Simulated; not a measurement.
# Sm2S4, HSE06: a self-consistent calculation at fixed positions

Program: an electronic-structure code (development build), plane waves with its own PAW datasets. The cell is a known structure type with other elements put in, at an estimated volume. It was generated, and needn't be a real material.

## Input

Lengths are in Å, energies in eV and positions fractional. Keys for the starting density, mixing and convergence are left out.

```yaml
crystal:
  lattice:
    - [0.0, 3.918089, 3.918089]
    - [3.918089, 0.0, 3.918089]
    - [3.918089, 3.918089, 0.0]
  atoms:
    - { symbol: Sm, position: [0.0, 0.0, 0.0], spin: 5.0 }
    - { symbol: Sm, position: [0.25, 0.25, 0.25], spin: 5.0 }
    - { symbol: S, position: [0.625, 0.625, 0.625] }
    - { symbol: S, position: [0.125, 0.625, 0.625] }
    - { symbol: S, position: [0.625, 0.625, 0.125] }
    - { symbol: S, position: [0.625, 0.125, 0.625] }
kpoints:
  mp_grid: { grid: [2, 2, 2], shift: [0, 0, 0] }
magnetization:
  spin_polarized: true
scf:
  occupations: { method: fermi_dirac }
hamiltonian:
  pseudopotentials: { kind: paw }
  xc: hse06
basis:
  ecutwfc: 420
```

## Result

The hybrid ran on the mesh above. Its free energy and density were then corrected to a 4×4×4 mesh, by adding the change that a PBE run showed between the two meshes.

- Free energy: -20106.0154 eV per cell, -3351.0026 eV per atom (its zero depends on the PAW datasets)
- Valence electrons: 56
- Spin: collinear
- Total spin moment of the cell: about 11.8 μB

Electrons near each atom are the smooth valence density's integral over a sphere (radii in Å: Sm 1.40, S 1.32). The spheres may overlap, only waves up to 11 Å⁻¹ are summed, and the values aren't ionic charges. The spin moments are the program's own, from other spheres that don't overlap.

| Atom | Electrons | Spin moment, μB |
|---|---|---|
| Sm 1 | 13.79 | 6.03 |
| Sm 2 | 13.79 | 6.03 |
| S 3 | 5.22 | -0.08 |
| S 4 | 5.22 | -0.08 |
| S 5 | 5.22 | -0.07 |
| S 6 | 5.22 | -0.07 |

Long-wave Fourier components of the smooth valence density, as its integral over the cell times exp(-iG·r), in electrons:

| h k l | d, Å | Re | Im |
|---|---|---|---|
| 0 0 1 | 4.524 | 5.81 | -5.81 |
| 0 1 0 | 4.524 | 5.81 | -5.81 |
| 1 0 0 | 4.524 | 5.81 | -5.81 |
| 1 1 1 | 4.524 | 5.81 | 5.81 |
| 0 1 -1 | 2.771 | 16.1 | 0.00 |
| 1 0 -1 | 2.771 | 16.1 | 0.00 |
| 1 1 2 | 2.771 | 16.1 | 0.00 |
| 1 2 1 | 2.771 | 16.1 | 0.00 |
| 1 -1 0 | 2.771 | 16.1 | 0.00 |
| 2 1 1 | 2.771 | 16.1 | 0.00 |
| 1 1 -1 | 2.363 | 9.05 | -9.05 |
| 1 2 0 | 2.363 | 9.05 | 9.05 |
| 2 1 0 | 2.363 | 9.04 | 9.04 |
| 2 2 1 | 2.363 | 9.04 | -9.04 |

A later search on this cell and these settings reached a lower state, so the state above isn't the ground state. A hybrid can settle in a wrong state on a partly filled d or f shell, so these values are doubtful.
